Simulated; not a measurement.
# TeClS3Zn3, PBE: a self-consistent calculation at fixed positions

Program: an electronic-structure code (development build), plane waves with its own PAW datasets. The cell is a crystal's, with a point defect. It was generated, and needn't be a real material.

## Input

Lengths are in Å, energies in eV and positions fractional. Keys for the starting density, mixing and convergence are left out.

```yaml
crystal:
  lattice:
    - [3.572315, 2.183168, 3.420951]
    - [-3.59457, 2.160212, 3.458646]
    - [-0.031008, -4.231116, 3.370991]
  atoms:
    - { symbol: Te, position: [0.269546, 0.255457, 0.232358] }
    - { symbol: Cl, position: [0.582836, 0.586321, 0.541686] }
    - { symbol: S, position: [0.98324, 0.456999, 0.977629] }
    - { symbol: S, position: [0.984632, 0.963675, 0.442455] }
    - { symbol: Zn, position: [0.423557, 0.986907, 0.962097] }
    - { symbol: S, position: [0.796426, 0.19655, 0.780595] }
    - { symbol: Zn, position: [0.731403, 0.785333, 0.235507] }
    - { symbol: Zn, position: [0.220071, 0.766129, 0.780482] }
kpoints:
  mp_grid: { grid: [4, 4, 4], shift: [0.0, 0.0, 0.0] }
magnetization:
  spin_polarized: false
scf:
  occupations: { method: fermi_dirac }
  lower_state_search: "off"
hamiltonian:
  pseudopotentials: { kind: paw }
  xc: pbe
basis:
  ecutwfc: 420
```

## Result

- Free energy: -20719.1847 eV per cell, -2589.8981 eV per atom (its zero depends on the PAW datasets)
- Energy extrapolated to zero smearing: -20719.1384 eV per cell
- Valence electrons: 77
- k-points at the start of the run: 36
- Spin: not polarised

Electrons near each atom are the smooth valence density's integral over a sphere (radii in Å: Te 1.40, Cl 1.28, S 1.32, Zn 1.40). The spheres may overlap, only waves up to 11 Å⁻¹ are summed, and the values aren't ionic charges.

| Atom | Electrons |
|---|---|
| Te 1 | 14.39 |
| Cl 2 | 6.40 |
| S 3 | 5.55 |
| S 4 | 5.45 |
| Zn 5 | 11.96 |
| S 6 | 5.30 |
| Zn 7 | 11.73 |
| Zn 8 | 11.58 |

Long-wave Fourier components of the smooth valence density, as its integral over the cell times exp(-iG·r), in electrons:

| h k l | d, Å | Re | Im |
|---|---|---|---|
| 0 0 1 | 5.377 | 10.4 | -5.71 |
| 0 1 0 | 5.375 | 10.3 | 6.88 |
| 1 0 0 | 5.352 | -4.67 | -9.66 |
| 1 1 0 | 4.043 | -13.3 | -5.74 |
| 0 1 1 | 3.965 | -1.31 | -2.60 |
| 1 0 1 | 3.921 | 0.63 | -6.58 |
| 1 0 -1 | 3.677 | -8.59 | -9.14 |
| 0 1 -1 | 3.656 | 14.9 | -2.23 |
| 1 -1 0 | 3.583 | 3.68 | -1.92 |
| 1 1 1 | 3.416 | -10.3 | 25.3 |
| 1 1 -1 | 3.074 | -17.3 | -29.0 |
| 1 -1 -1 | 2.997 | -19.4 | 26.7 |
| 1 -1 1 | 2.967 | -12.4 | -31.5 |
| 0 0 2 | 2.689 | -11.9 | 4.64 |

This state isn't known to be the ground state.
